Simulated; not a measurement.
# S2NaCr, B3LYP: a self-consistent calculation at fixed positions

Program: an electronic-structure code (development build), plane waves with its own PAW datasets. The cell is a crystal's, with a point defect. It was generated, and needn't be a real material.

## Input

Lengths are in Å, energies in eV and positions fractional. Keys for the starting density, mixing and convergence are left out.

```yaml
crystal:
  lattice:
    - [-0.00518, -1.736155, 2.89366]
    - [0.866614, -3.286278, -0.02788]
    - [6.945144, 0.104176, 0.051215]
  atoms:
    - { symbol: S, position: [0.988254, 0.992527, 0.007402] }
    - { symbol: Na, position: [0.502542, 0.999561, 0.500319] }
    - { symbol: S, position: [0.259691, 0.455032, 0.798766] }
    - { symbol: Cr, position: [0.763605, 0.517227, 0.220164] }
kpoints:
  mp_grid: { grid: [4, 4, 2], shift: [0, 0, 0] }
magnetization:
  spin_polarized: false
scf:
  occupations: { method: fermi_dirac, width: 0.0641 }
hamiltonian:
  pseudopotentials: { kind: paw }
  xc: b3lyp
basis:
  ecutwfc: 420
```

## Result

The hybrid ran on the mesh above. Its free energy and density were then corrected to a 6×6×3 mesh, by adding the change that a BLYP run showed between the two meshes.

- Free energy: -6681.3911 eV per cell, -1670.3478 eV per atom (its zero depends on the PAW datasets)
- Valence electrons: 35
- k-points at the start of the run: 20
- Spin: not polarised

Electrons near each atom are the smooth valence density's integral over a sphere (radii in Å: S 1.32, Na 1.40, Cr 1.40). The spheres may overlap, only waves up to 11 Å⁻¹ are summed, and the values aren't ionic charges.

| Atom | Electrons |
|---|---|
| S 1 | 5.48 |
| Na 2 | 8.52 |
| S 3 | 5.35 |
| Cr 4 | 13.25 |

Long-wave Fourier components of the smooth valence density, as the integral over the cell of the density times exp(-iG·r), in electrons:

| h k l | d, Å | Re | Im |
|---|---|---|---|
| 0 0 1 | 6.673 | 0.68 | -7.86 |
| 0 0 2 | 3.337 | -2.00 | -2.46 |
| 0 1 1 | 2.928 | -4.96 | 6.67 |
| 1 0 0 | 2.912 | -3.52 | 6.90 |
| 1 1 0 | 2.894 | -6.48 | -6.11 |
| 0 1 0 | 2.846 | -2.46 | 0.53 |
| 1 0 -1 | 2.820 | -2.17 | 2.23 |
| 1 1 1 | 2.803 | -2.51 | 0.20 |
| 0 1 2 | 2.541 | 17.7 | 1.55 |
| 1 0 1 | 2.539 | 18.0 | 0.22 |
| 1 1 -1 | 2.529 | 17.2 | -1.88 |
| 0 1 -1 | 2.390 | -7.68 | -6.06 |
| 1 0 -2 | 2.368 | -8.80 | -5.27 |
| 1 1 2 | 2.356 | -6.45 | 6.33 |

This state isn't known to be the ground state. Spin polarisation was switched off, and a magnetic state may lie much lower.
